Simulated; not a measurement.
# LaO6Ba2Ru, r2SCAN: a self-consistent calculation at fixed positions

Program: an electronic-structure code (development build), plane waves with its own PAW datasets. The cell is a slab in vacuum. It was generated, and needn't be a real material.

## Input

Lengths are in Å, energies in eV and positions fractional. Keys for the starting density, mixing and convergence are left out.

```yaml
crystal:
  lattice:
    - [6.008236, 0.0, 0.0]
    - [-0.258228, 8.717237, 0.0]
    - [0.0, 0.0, 14.729675]
  atoms:
    - { symbol: La, position: [0.356377, 0.647319, 0.050052] }
    - { symbol: O, position: [0.638823, 0.623245, 0.166501] }
    - { symbol: O, position: [0.566572, 0.156091, 0.13774] }
    - { symbol: O, position: [0.162102, 0.170827, 0.152695] }
    - { symbol: O, position: [0.096474, 0.601371, 0.166864] }
    - { symbol: Ba, position: [0.850017, 0.865551, 0.05216] }
    - { symbol: Ba, position: [0.864259, 0.406186, 0.050229] }
    - { symbol: Ru, position: [0.364404, 0.118134, 0.052459] }
    - { symbol: O, position: [0.368228, 0.362529, 0.034221] }
    - { symbol: O, position: [0.38288, 0.899949, 0.077219] }
kpoints:
  mp_grid: { grid: [3, 2, 1], shift: [0.0, 0.0, 0.0] }
magnetization:
  spin_polarized: false
scf:
  occupations: { method: fermi_dirac }
  lower_state_search: "off"
hamiltonian:
  pseudopotentials: { kind: paw }
  xc: r2scan
basis:
  ecutwfc: 500
```

## Result

- Free energy: -27489.7791 eV per cell, -2748.9779 eV per atom (its zero depends on the PAW datasets)
- Energy extrapolated to zero smearing: -27489.5671 eV per cell
- Valence electrons: 83
- k-points at the start of the run: 4
- Spin: not polarised

Electrons near each atom are the smooth valence density's integral over a sphere (radii in Å: La 1.40, O 0.95, Ba 1.40, Ru 1.40). The spheres may overlap, only waves up to 11 Å⁻¹ are summed, and the values aren't ionic charges.

| Atom | Electrons |
|---|---|
| La 1 | 8.35 |
| O 2 | 5.40 |
| O 3 | 5.57 |
| O 4 | 5.41 |
| O 5 | 5.42 |
| Ba 6 | 7.29 |
| Ba 7 | 7.30 |
| Ru 8 | 15.55 |
| O 9 | 5.54 |
| O 10 | 5.67 |

Long-wave Fourier components of the smooth valence density, as the integral over the cell of the density times exp(-iG·r), in electrons:

| h k l | d, Å | Re | Im |
|---|---|---|---|
| 0 0 1 | 14.730 | 66.5 | -38.6 |
| 0 1 0 | 8.717 | 1.59 | -4.40 |
| 0 1 1 | 7.502 | 2.32 | -4.37 |
| 0 1 -1 | 7.502 | 4.08 | -5.07 |
| 0 0 2 | 7.365 | 30.8 | -52.4 |
| 1 0 0 | 6.006 | -14.7 | -15.3 |
| 0 1 2 | 5.626 | 2.36 | -7.51 |
| 0 1 -2 | 5.626 | 7.87 | -1.64 |
| 1 0 1 | 5.561 | -19.3 | -8.63 |
| 1 0 -1 | 5.561 | -8.01 | -18.5 |
| 1 -1 0 | 5.015 | -0.45 | -11.1 |
| 0 0 3 | 4.910 | 2.54 | -39.9 |
| 1 1 0 | 4.878 | -15.5 | -1.21 |
| 1 -1 1 | 4.748 | -5.70 | -8.48 |

This state isn't known to be the ground state.
